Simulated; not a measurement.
# Ag2Yb2, r2SCAN: a self-consistent calculation at fixed positions

Program: an electronic-structure code (development build), plane waves with its own PAW datasets. The cell is strained, with displaced atoms. It was generated, and needn't be a real material.

## Input

Lengths are in Å, energies in eV and positions fractional. Keys for the starting density, mixing and convergence are left out.

```yaml
crystal:
  lattice:
    - [3.753336, 0.07385, -3.770909]
    - [0.027365, 3.768097, -0.046486]
    - [3.71809, -0.019121, 3.735662]
  atoms:
    - { symbol: Ag, position: [0.001523, 0.05159, 0.987718] }
    - { symbol: Ag, position: [0.478201, 0.984595, 0.530535] }
    - { symbol: Yb, position: [0.037165, 0.507195, 0.404205] }
    - { symbol: Yb, position: [0.560881, 0.53128, 0.098093] }
kpoints:
  mp_grid: { grid: [4, 5, 4], shift: [0.0, 0.0, 0.0] }
magnetization:
  spin_polarized: false
scf:
  occupations: { method: fermi_dirac }
  lower_state_search: standard
hamiltonian:
  pseudopotentials: { kind: paw }
  xc: r2scan
basis:
  ecutwfc: 500
```

## Result

- Free energy: -42819.6979 eV per cell, -10704.9245 eV per atom (its zero depends on the PAW datasets)
- Energy extrapolated to zero smearing: -42819.5921 eV per cell
- Valence electrons: 86
- k-points at the start of the run: 42
- Spin: not polarised

Electrons near each atom are the smooth valence density's integral over a sphere (radii in Å: Ag 1.40, Yb 1.40). The spheres may overlap, only waves up to 11 Å⁻¹ are summed, and the values aren't ionic charges.

| Atom | Electrons |
|---|---|
| Ag 1 | 18.10 |
| Ag 2 | 18.07 |
| Yb 3 | 22.07 |
| Yb 4 | 22.05 |

Long-wave Fourier components of the smooth valence density, as its integral over the cell times exp(-iG·r), in electrons:

| h k l | d, Å | Re | Im |
|---|---|---|---|
| 1 0 0 | 5.319 | 1.10 | 0.54 |
| 0 0 1 | 5.271 | 0.08 | -19.3 |
| 0 1 0 | 3.767 | -8.19 | 1.20 |
| 1 0 -1 | 3.752 | -1.97 | 12.9 |
| 1 0 1 | 3.735 | 1.95 | 9.02 |
| 1 1 0 | 3.115 | -2.45 | -11.8 |
| 0 1 -1 | 3.075 | -2.42 | -25.5 |
| 0 1 1 | 3.054 | 2.33 | 18.8 |
| 1 -1 0 | 3.035 | -0.63 | 3.50 |
| 1 1 -1 | 2.692 | 46.3 | -11.1 |
| 1 1 1 | 2.672 | 42.6 | -11.8 |
| 2 0 0 | 2.659 | 47.0 | -14.5 |
| 0 0 2 | 2.635 | 32.2 | -2.67 |
| 1 -1 1 | 2.634 | 46.1 | -2.19 |

This state isn't known to be the ground state.
